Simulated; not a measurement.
# TaC, a composed functional: a self-consistent calculation at fixed positions

Program: an electronic-structure code (development build), plane waves with its own PAW datasets. The cell matches entry 1010654 of the Crystallography Open Database, at 1.041 times its volume per atom.

## Input

Lengths are in Å, energies in eV and positions fractional. Keys for the starting density, mixing and convergence are left out.

```yaml
crystal:
  lattice:
    - [0.0, 2.252805, 2.252805]
    - [2.252805, 0.0, 2.252805]
    - [2.252805, 2.252805, 0.0]
  atoms:
    - { symbol: Ta, position: [0.0, 0.0, 0.0] }
    - { symbol: C, position: [0.5, 0.5, 0.5] }
kpoints:
  mp_grid: { grid: [4, 4, 4], shift: [0, 0, 0] }
magnetization:
  spin_polarized: false
scf:
  occupations: { method: fermi_dirac }
hamiltonian:
  pseudopotentials: { kind: paw }
  xc: { preset: r2scan0, exx: 0.38 }
basis:
  ecutwfc: 500
```

## Result

The hybrid ran on the mesh above. Its free energy and density were then corrected to a 7×7×7 mesh, by adding the change that an r2SCAN run showed between the two meshes.

- Free energy: -10190.6373 eV per cell, -5095.3186 eV per atom (its zero depends on the PAW datasets)
- Valence electrons: 17
- k-points at the start of the run: 8
- Spin: not polarised

Electrons near each atom are the smooth valence density's integral over a sphere (radii in Å: Ta 1.40, C 1.06). The spheres may overlap, only waves up to 11 Å⁻¹ are summed, and the values aren't ionic charges.

| Atom | Electrons |
|---|---|
| Ta 1 | 11.41 |
| C 2 | 4.07 |

Long-wave Fourier components of the smooth valence density, as its integral over the cell times exp(-iG·r), in electrons:

| h k l | d, Å | Re | Im |
|---|---|---|---|
| 0 0 1 | 2.601 | 3.33 | 0.00 |
| 0 1 0 | 2.601 | 3.33 | 0.00 |
| 1 0 0 | 2.601 | 3.33 | 0.00 |
| 1 1 1 | 2.601 | 3.33 | 0.00 |
| 0 1 1 | 2.253 | 5.86 | 0.00 |
| 1 0 1 | 2.253 | 5.86 | 0.00 |
| 1 1 0 | 2.253 | 5.86 | 0.00 |
| 0 1 -1 | 1.593 | 2.46 | 0.00 |
| 1 0 -1 | 1.593 | 2.46 | 0.00 |
| 1 1 2 | 1.593 | 2.46 | 0.00 |
| 1 2 1 | 1.593 | 2.46 | 0.00 |
| 1 -1 0 | 1.593 | 2.46 | 0.00 |
| 2 1 1 | 1.593 | 2.46 | 0.00 |
| 0 1 2 | 1.359 | 0.82 | 0.00 |

A later search on this cell and these settings reached a state 16 meV per atom lower, so the state above isn't the ground state.
